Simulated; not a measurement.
# Ca2Zn2K2, r2SCAN0: a self-consistent calculation at fixed positions

Program: an electronic-structure code (development build), plane waves with its own PAW datasets. The cell is a known structure type with other elements put in, at an estimated volume. It was generated, and needn't be a real material.

## Input

Lengths are in Å, energies in eV and positions fractional. Keys for the starting density, mixing and convergence are left out.

```yaml
crystal:
  lattice:
    - [4.871864, 0.0, 0.0]
    - [-2.435932, 4.219159, 0.0]
    - [0.0, 0.0, 7.983367]
  atoms:
    - { symbol: Ca, position: [0.0, 0.0, 0.247] }
    - { symbol: Ca, position: [0.0, 0.0, 0.747] }
    - { symbol: Zn, position: [0.3333, 0.6667, 0.0518] }
    - { symbol: Zn, position: [0.6666, 0.3333, 0.5518] }
    - { symbol: K, position: [0.3333, 0.6667, 0.467] }
    - { symbol: K, position: [0.6666, 0.3333, 0.967] }
kpoints:
  mp_grid: { grid: [3, 3, 1], shift: [0, 0, 0] }
magnetization:
  spin_polarized: false
scf:
  occupations: { method: fermi_dirac, width: 0.0673 }
hamiltonian:
  pseudopotentials: { kind: paw }
  xc: r2scan0
basis:
  ecutwfc: 500
```

## Result

The hybrid ran on the mesh above. Its free energy and density were then corrected to a 4×4×3 mesh, by adding the change that an r2SCAN run showed between the two meshes.

- Free energy: -13373.1465 eV per cell, -2228.8577 eV per atom (its zero depends on the PAW datasets)
- Valence electrons: 62
- k-points at the start of the run: 4
- Spin: not polarised

Electrons near each atom are the smooth valence density's integral over a sphere (radii in Å: Ca 1.40, Zn 1.40, K 1.40). The spheres may overlap, only waves up to 11 Å⁻¹ are summed, and the values aren't ionic charges.

| Atom | Electrons |
|---|---|
| Ca 1 | 8.34 |
| Ca 2 | 8.34 |
| Zn 3 | 11.17 |
| Zn 4 | 11.17 |
| K 5 | 7.96 |
| K 6 | 7.96 |

Long-wave Fourier components of the smooth valence density, as its integral over the cell times exp(-iG·r), in electrons:

| h k l | d, Å | Re | Im |
|---|---|---|---|
| 0 1 0 | 4.219 | -2.29 | 0.00 |
| 1 0 0 | 4.219 | -2.30 | -0.01 |
| 1 -1 0 | 4.219 | -2.30 | -0.01 |
| 0 0 2 | 3.992 | 13.3 | -7.44 |
| 0 1 1 | 3.730 | 7.31 | 5.44 |
| 0 1 -1 | 3.730 | -7.31 | 5.44 |
| 1 0 1 | 3.730 | -7.29 | -5.44 |
| 1 0 -1 | 3.730 | 7.31 | -5.44 |
| 1 -1 1 | 3.730 | 7.29 | 5.44 |
| 1 -1 -1 | 3.730 | -7.31 | 5.44 |
| 0 1 2 | 2.900 | -21.6 | 2.62 |
| 0 1 -2 | 2.900 | -21.6 | -2.62 |
| 1 0 2 | 2.900 | -21.6 | 2.62 |
| 1 0 -2 | 2.900 | -21.6 | -2.63 |

This state isn't known to be the ground state.
